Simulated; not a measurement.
# F6AgGe, a composed functional: a self-consistent calculation at fixed positions

Program: an electronic-structure code (development build), plane waves with its own PAW datasets. The cell is a known structure type with other elements put in, then strained and with its atoms displaced. It was generated, and needn't be a real material.

## Input

Lengths are in Å, energies in eV and positions fractional. Keys for the starting density, mixing and convergence are left out.

```yaml
crystal:
  lattice:
    - [2.523668, 4.54934, -0.043916]
    - [-2.568691, 4.575335, 0.042504]
    - [-2.631287, 1.533041, 4.865108]
  atoms:
    - { symbol: F, position: [0.427043, 0.551571, 0.233859] }
    - { symbol: F, position: [0.039434, 0.156073, 0.262201] }
    - { symbol: F, position: [0.826492, 0.743299, 0.258019] }
    - { symbol: F, position: [0.603651, 0.439817, 0.742502] }
    - { symbol: F, position: [0.005288, 0.821931, 0.758853] }
    - { symbol: F, position: [0.174715, 0.2314, 0.75608] }
    - { symbol: Ag, position: [0.511405, 0.997616, 0.524225] }
    - { symbol: Ge, position: [0.005038, 0.009587, 0.984035] }
kpoints:
  mp_grid: { grid: [4, 5, 4], shift: [0.5, 0.0, 0.5] }
magnetization:
  spin_polarized: false
scf:
  occupations: { method: fermi_dirac }
  lower_state_search: "off"
hamiltonian:
  pseudopotentials: { kind: paw }
  xc: { exchange: r2scan, correlation: pbe }
basis:
  ecutwfc: 500
```

## Result

- Free energy: -16761.2380 eV per cell, -2095.1547 eV per atom (its zero depends on the PAW datasets)
- Energy extrapolated to zero smearing: -16761.1294 eV per cell
- Valence electrons: 75
- k-points at the start of the run: 40
- Spin: not polarised

Electrons near each atom are the smooth valence density's integral over a sphere (radii in Å: F 0.96, Ag 1.40, Ge 1.40). The spheres may overlap, only waves up to 11 Å⁻¹ are summed, and the values aren't ionic charges.

| Atom | Electrons |
|---|---|
| F 1 | 6.66 |
| F 2 | 6.63 |
| F 3 | 6.62 |
| F 4 | 6.70 |
| F 5 | 6.67 |
| F 6 | 6.71 |
| Ag 7 | 17.52 |
| Ge 8 | 13.25 |

Long-wave Fourier components of the smooth valence density, as its integral over the cell times exp(-iG·r), in electrons:

| h k l | d, Å | Re | Im |
|---|---|---|---|
| 0 0 1 | 4.820 | -4.10 | 3.50 |
| 1 1 0 | 4.351 | 2.17 | -2.18 |
| 0 1 1 | 4.301 | 1.52 | 3.32 |
| 1 0 0 | 4.199 | 3.37 | -0.02 |
| 1 1 1 | 3.857 | 22.3 | -1.15 |
| 1 0 -1 | 3.825 | 21.0 | -1.80 |
| 0 1 0 | 3.751 | 19.7 | -0.25 |
| 0 1 2 | 2.850 | 25.0 | -0.07 |
| 1 1 -1 | 2.834 | 23.5 | -1.00 |
| 1 0 1 | 2.761 | 22.7 | -2.08 |
| 1 2 1 | 2.623 | 4.54 | -3.01 |
| 2 1 0 | 2.599 | 7.24 | -2.55 |
| 1 -1 -1 | 2.545 | 8.31 | 2.56 |
| 1 0 -2 | 2.454 | -8.00 | -6.74 |

This state isn't known to be the ground state.
